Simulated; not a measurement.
# GdF3, a composed functional: a self-consistent calculation at fixed positions

Program: an electronic-structure code (development build), plane waves with its own PAW datasets. The cell is a known structure type with other elements put in, at an estimated volume. It was generated, and needn't be a real material.

## Input

Lengths are in Å, energies in eV and positions fractional. Keys for the starting density, mixing and convergence are left out.

```yaml
crystal:
  lattice:
    - [4.222934, 0.0, 0.0]
    - [0.0, 4.222934, 0.0]
    - [0.0, 0.0, 4.222934]
  atoms:
    - { symbol: Gd, position: [0.0, 0.0, 0.0], spin: 7.0 }
    - { symbol: F, position: [0.5, 0.0, 0.0], spin: 0.0 }
    - { symbol: F, position: [0.0, 0.5, 0.0], spin: 0.0 }
    - { symbol: F, position: [0.0, 0.0, 0.5], spin: 0.0 }
kpoints:
  mp_grid: { grid: [3, 3, 3], shift: [0, 0, 0] }
magnetization:
  spin_polarized: true
scf:
  occupations: { method: cold, width: 0.0152 }
hamiltonian:
  pseudopotentials: { kind: paw }
  xc: { exchange: pbe, correlation: pbe, exx: { coeff: 0.324 } }
basis:
  ecutwfc: 420
```

## Result

The hybrid ran on the mesh above. Its free energy and density were then corrected to a 4×4×4 mesh, by adding the change that a PBE run showed between the two meshes.

- Free energy: -11766.0028 eV per cell, -2941.5007 eV per atom (its zero depends on the PAW datasets)
- Valence electrons: 39
- k-points at the start of the run: 4
- Spin: collinear
- Total spin moment of the cell: about 7.0 μB

Electrons near each atom are the smooth valence density's integral over a sphere (radii in Å: Gd 1.40, F 0.96). The spheres may overlap, only waves up to 11 Å⁻¹ are summed, and the values aren't ionic charges. The spin moments are the program's own, from other spheres that don't overlap.

| Atom | Electrons | Spin moment, μB |
|---|---|---|
| Gd 1 | 16.06 | 6.80 |
| F 2 | 6.84 | 0.00 |
| F 3 | 6.84 | 0.00 |
| F 4 | 6.84 | 0.00 |

Long-wave Fourier components of the smooth valence density, as the integral over the cell of the density times exp(-iG·r), in electrons:

| h k l | d, Å | Re | Im |
|---|---|---|---|
| 0 0 1 | 4.223 | 19.4 | 0.00 |
| 0 1 0 | 4.223 | 19.4 | 0.00 |
| 1 0 0 | 4.223 | 19.4 | 0.00 |
| 0 1 1 | 2.986 | 4.85 | 0.00 |
| 0 1 -1 | 2.986 | 4.85 | 0.00 |
| 1 0 1 | 2.986 | 4.85 | 0.00 |
| 1 0 -1 | 2.986 | 4.85 | 0.00 |
| 1 1 0 | 2.986 | 4.85 | 0.00 |
| 1 -1 0 | 2.986 | 4.85 | 0.00 |
| 1 1 1 | 2.438 | -6.02 | 0.00 |
| 1 1 -1 | 2.438 | -6.02 | 0.00 |
| 1 -1 1 | 2.438 | -6.02 | 0.00 |
| 1 -1 -1 | 2.438 | -6.02 | 0.00 |
| 0 0 2 | 2.111 | 20.1 | 0.00 |

This state isn't known to be the ground state. The atoms' spin moments are those before the correction to the finer mesh.
